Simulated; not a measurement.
# Gd2K2Se2, PBE +U: a self-consistent calculation at fixed positions

Program: an electronic-structure code (development build), plane waves with its own PAW datasets. The cell is a known structure type with other elements put in, at an estimated volume. It was generated, and needn't be a real material.

## Input

Lengths are in Å, energies in eV and positions fractional. Keys for the starting density, mixing and convergence are left out.

```yaml
crystal:
  lattice:
    - [4.8087, 0.0, 0.0]
    - [0.0, 4.8087, 0.0]
    - [0.0, 0.0, 7.708611]
  atoms:
    - { symbol: Gd, position: [0.75, 0.25, 0.0] }
    - { symbol: Gd, position: [0.25, 0.75, 0.0] }
    - { symbol: K, position: [0.25, 0.25, 0.6453] }
    - { symbol: K, position: [0.75, 0.75, 0.3547] }
    - { symbol: Se, position: [0.25, 0.25, 0.1996] }
    - { symbol: Se, position: [0.75, 0.75, 0.8004] }
kpoints:
  mp_grid: { grid: [4, 4, 3], shift: [0.0, 0.0, 0.0] }
magnetization:
  spin_polarized: false
scf:
  occupations: { method: gaussian, width: 0.0218 }
hamiltonian:
  pseudopotentials: { kind: paw }
  xc: pbe
  hubbard:
    projectors: all-electron-ortho-atomic
    sites: [{ species: Gd, l: f, u_eff: 6.64 }]
basis:
  ecutwfc: 420
```

## Result

- Free energy: -32666.9329 eV per cell, -5444.4888 eV per atom (its zero depends on the PAW datasets)
- Energy extrapolated to zero smearing: -32666.9328 eV per cell
- Valence electrons: 86
- k-points at the start of the run: 26 (the crystal's symmetry wasn't imposed)
- Spin: not polarised

Electrons near each atom are the smooth valence density's integral over a sphere (radii in Å: Gd 1.40, K 1.40, Se 1.40). The spheres may overlap, only waves up to 11 Å⁻¹ are summed, and the values aren't ionic charges.

| Atom | Electrons |
|---|---|
| Gd 1 | 16.12 |
| Gd 2 | 16.12 |
| K 3 | 7.86 |
| K 4 | 7.86 |
| Se 5 | 15.15 |
| Se 6 | 15.15 |

Eigenvalues of the Hubbard occupation matrices (for one spin):

- Gd 1 4f: 0.00 0.00 0.00 0.98 0.98 0.99 0.99
- Gd 2 4f: 0.00 0.00 0.00 0.98 0.98 0.99 0.99

Long-wave Fourier components of the smooth valence density, as its integral over the cell times exp(-iG·r), in electrons:

| h k l | d, Å | Re | Im |
|---|---|---|---|
| 0 0 1 | 7.709 | 32.4 | 0.00 |
| 0 1 1 | 4.080 | -14.5 | 0.00 |
| 0 1 -1 | 4.080 | 14.5 | 0.00 |
| 1 0 1 | 4.080 | -14.5 | 0.00 |
| 1 0 -1 | 4.080 | 14.5 | 0.00 |
| 0 0 2 | 3.854 | 2.07 | 0.00 |
| 1 1 0 | 3.400 | -11.4 | 0.00 |
| 1 -1 0 | 3.400 | 11.4 | 0.00 |
| 1 1 1 | 3.111 | 21.4 | 0.00 |
| 1 1 -1 | 3.111 | 21.4 | 0.00 |
| 1 -1 1 | 3.111 | -21.4 | 0.00 |
| 1 -1 -1 | 3.111 | -21.4 | 0.00 |
| 0 1 2 | 3.007 | -22.6 | 0.00 |
| 0 1 -2 | 3.007 | 22.6 | 0.00 |

This state isn't known to be the ground state.
